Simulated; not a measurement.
# Ru2Zn6, a composed functional: a self-consistent calculation at fixed positions

Program: an electronic-structure code (development build), plane waves with its own PAW datasets. The cell matches entry 7007706 of the Crystallography Open Database, at 1.028 times its volume per atom.

## Input

Lengths are in Å, energies in eV and positions fractional. Keys for the starting density, mixing and convergence are left out.

```yaml
crystal:
  lattice:
    - [0.0, 3.80359, 0.0]
    - [3.80359, 0.0, 0.0]
    - [1.901795, 1.901795, -7.84691]
  atoms:
    - { symbol: Ru, position: [0.11755, 0.11755, 0.7649] }
    - { symbol: Ru, position: [0.88245, 0.88245, 0.2351] }
    - { symbol: Zn, position: [0.5, 0.0, 0.0] }
    - { symbol: Zn, position: [0.0, 0.5, 0.0] }
    - { symbol: Zn, position: [0.75, 0.25, 0.5] }
    - { symbol: Zn, position: [0.25, 0.75, 0.5] }
    - { symbol: Zn, position: [0.62872, 0.62872, 0.74256] }
    - { symbol: Zn, position: [0.37128, 0.37128, 0.25744] }
kpoints:
  mp_grid: { grid: [3, 3, 2], shift: [0, 0, 0] }
magnetization:
  spin_polarized: false
scf:
  occupations: { method: fermi_dirac }
hamiltonian:
  pseudopotentials: { kind: paw }
  xc: { preset: r2scan0, exx: 0.264 }
basis:
  ecutwfc: 500
```

## Result

The hybrid ran on the mesh above. Its free energy and density were then corrected to a 5×5×3 mesh, by adding the change that an r2SCAN run showed between the two meshes.

- Free energy: -31723.8353 eV per cell, -3965.4794 eV per atom (its zero depends on the PAW datasets)
- Valence electrons: 104
- k-points at the start of the run: 8
- Spin: not polarised

Electrons near each atom are the smooth valence density's integral over a sphere (radii in Å: Ru 1.40, Zn 1.40). The spheres may overlap, only waves up to 11 Å⁻¹ are summed, and the values aren't ionic charges.

| Atom | Electrons |
|---|---|
| Ru 1 | 15.19 |
| Ru 2 | 15.19 |
| Zn 3 | 11.58 |
| Zn 4 | 11.58 |
| Zn 5 | 11.47 |
| Zn 6 | 11.47 |
| Zn 7 | 11.47 |
| Zn 8 | 11.47 |

Long-wave Fourier components of the smooth valence density, as the integral over the cell of the density times exp(-iG·r), in electrons:

| h k l | d, Å | Re | Im |
|---|---|---|---|
| 0 0 1 | 7.847 | 1.68 | 0.00 |
| 0 0 2 | 3.924 | -4.09 | 0.00 |
| 0 1 0 | 3.697 | 4.06 | 0.00 |
| 0 1 1 | 3.697 | 4.06 | 0.00 |
| 1 0 0 | 3.697 | 4.06 | 0.00 |
| 1 0 1 | 3.697 | 4.06 | 0.00 |
| 0 1 2 | 3.076 | 1.05 | 0.00 |
| 0 1 -1 | 3.076 | 1.05 | 0.00 |
| 1 0 2 | 3.076 | 1.05 | 0.00 |
| 1 0 -1 | 3.076 | 1.05 | 0.00 |
| 1 1 1 | 2.689 | 1.34 | 0.00 |
| 1 -1 0 | 2.689 | 1.31 | 0.00 |
| 0 0 3 | 2.616 | -2.54 | 0.00 |
| 1 1 0 | 2.544 | 0.75 | 0.00 |

This state isn't known to be the ground state.
